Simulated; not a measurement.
# Si2Pd2Yb2, PBE: a self-consistent calculation at fixed positions

Program: an electronic-structure code (development build), plane waves with its own PAW datasets. The cell is a known structure type with other elements put in, then strained and with its atoms displaced. It was generated, and needn't be a real material.

## Input

Lengths are in Å, energies in eV and positions fractional. Keys for the starting density, mixing and convergence are left out.

```yaml
crystal:
  lattice:
    - [-2.371175, 3.442721, 3.769698]
    - [4.541686, -0.061761, -0.059241]
    - [2.272529, 3.34704, -3.738238]
  atoms:
    - { symbol: Si, position: [0.661902, 0.339038, 0.973651] }
    - { symbol: Si, position: [0.042864, 0.360099, 0.330013] }
    - { symbol: Pd, position: [0.230567, 0.007814, 0.222926], spin: 1.0 }
    - { symbol: Pd, position: [0.795576, 0.021239, 0.750385], spin: 1.0 }
    - { symbol: Yb, position: [0.599472, 0.644929, 0.344187], spin: 1.0 }
    - { symbol: Yb, position: [0.216983, 0.725077, 0.776305], spin: 1.0 }
kpoints:
  mp_grid: { grid: [4, 5, 4], shift: [0.5, 0.0, 0.0] }
magnetization:
  spin_polarized: true
scf:
  occupations: { method: methfessel_paxton, width: 0.0272 }
hamiltonian:
  pseudopotentials: { kind: paw }
  xc: pbe
basis:
  ecutwfc: 420
```

## Result

- Free energy: -42812.0281 eV per cell, -7135.3380 eV per atom (its zero depends on the PAW datasets)
- Energy extrapolated to zero smearing: -42812.0282 eV per cell
- Valence electrons: 92
- k-points at the start of the run: 40
- Spin: collinear
- Total spin moment of the cell: about 0.2 μB

Electrons near each atom are the smooth valence density's integral over a sphere (radii in Å: Si 1.40, Pd 1.40, Yb 1.40). The spheres may overlap, only waves up to 11 Å⁻¹ are summed, and the values aren't ionic charges. The spin moments are the program's own, from other spheres that don't overlap.

| Atom | Electrons | Spin moment, μB |
|---|---|---|
| Si 1 | 3.35 | 0.00 |
| Si 2 | 3.47 | 0.00 |
| Pd 3 | 17.43 | 0.00 |
| Pd 4 | 17.34 | 0.00 |
| Yb 5 | 22.12 | 0.05 |
| Yb 6 | 22.09 | 0.10 |

Long-wave Fourier components of the smooth valence density, as its integral over the cell times exp(-iG·r), in electrons:

| h k l | d, Å | Re | Im |
|---|---|---|---|
| 1 0 0 | 5.038 | -5.08 | -7.03 |
| 0 0 1 | 4.995 | -4.13 | 1.55 |
| 1 -1 -1 | 3.922 | 6.77 | 25.2 |
| 0 1 0 | 3.831 | 10.8 | 27.6 |
| 1 -1 0 | 3.823 | 2.05 | 4.40 |
| 0 1 1 | 3.725 | 2.03 | 1.42 |
| 1 0 -1 | 3.723 | 7.64 | -26.2 |
| 1 0 1 | 3.394 | 7.54 | 6.88 |
| 2 -1 -1 | 2.704 | 23.8 | -9.99 |
| 1 -1 -2 | 2.656 | 12.9 | -10.1 |
| 0 1 -1 | 2.632 | 10.7 | -10.3 |
| 1 1 0 | 2.611 | 19.6 | -10.9 |
| 2 -1 0 | 2.604 | -36.5 | 21.6 |
| 1 -1 1 | 2.565 | -25.2 | -31.2 |

This state isn't known to be the ground state.
